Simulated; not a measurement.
# Ag2Na2, r2SCAN: a self-consistent calculation at fixed positions

Program: an electronic-structure code (development build), plane waves with its own PAW datasets. The cell is a known structure type with other elements put in, at an estimated volume. It was generated, and needn't be a real material.

## Input

Lengths are in Å, energies in eV and positions fractional. Keys for the starting density, mixing and convergence are left out.

```yaml
crystal:
  lattice:
    - [3.617536, 0.0, 0.0]
    - [0.0, 3.617536, 0.0]
    - [0.0, 0.0, 6.887714]
  atoms:
    - { symbol: Ag, position: [0.0, 0.5, 0.105] }
    - { symbol: Ag, position: [0.5, 0.0, 0.895] }
    - { symbol: Na, position: [0.0, 0.5, 0.645] }
    - { symbol: Na, position: [0.5, 0.0, 0.355] }
kpoints:
  mp_grid: { grid: [5, 5, 3], shift: [0.0, 0.0, 0.5] }
magnetization:
  spin_polarized: false
scf:
  occupations: { method: gaussian, width: 0.0158 }
  lower_state_search: "off"
hamiltonian:
  pseudopotentials: { kind: paw }
  xc: r2scan
basis:
  ecutwfc: 500
```

## Result

- Free energy: -18184.6976 eV per cell, -4546.1744 eV per atom (its zero depends on the PAW datasets)
- Energy extrapolated to zero smearing: -18184.6973 eV per cell
- Valence electrons: 56
- k-points at the start of the run: 12
- Spin: not polarised

Electrons near each atom are the smooth valence density's integral over a sphere (radii in Å: Ag 1.40, Na 1.40). The spheres may overlap, only waves up to 11 Å⁻¹ are summed, and the values aren't ionic charges.

| Atom | Electrons |
|---|---|
| Ag 1 | 17.99 |
| Ag 2 | 17.99 |
| Na 3 | 8.31 |
| Na 4 | 8.31 |

Long-wave Fourier components of the smooth valence density, as its integral over the cell times exp(-iG·r), in electrons:

| h k l | d, Å | Re | Im |
|---|---|---|---|
| 0 0 1 | 6.888 | 17.5 | 0.00 |
| 0 0 2 | 3.444 | 3.20 | 0.00 |
| 0 1 1 | 3.203 | 0.00 | 5.49 |
| 0 1 -1 | 3.203 | 0.00 | -5.49 |
| 1 0 1 | 3.203 | 0.00 | -5.49 |
| 1 0 -1 | 3.203 | 0.00 | 5.49 |
| 1 1 0 | 2.558 | -34.5 | 0.00 |
| 1 -1 0 | 2.558 | -34.5 | 0.00 |
| 0 1 2 | 2.494 | 0.00 | 32.8 |
| 0 1 -2 | 2.494 | 0.00 | -32.8 |
| 1 0 2 | 2.494 | 0.00 | -32.8 |
| 1 0 -2 | 2.494 | 0.00 | 32.8 |
| 1 1 1 | 2.398 | -9.04 | 0.00 |
| 1 1 -1 | 2.398 | -9.04 | 0.00 |

This state isn't known to be the ground state.
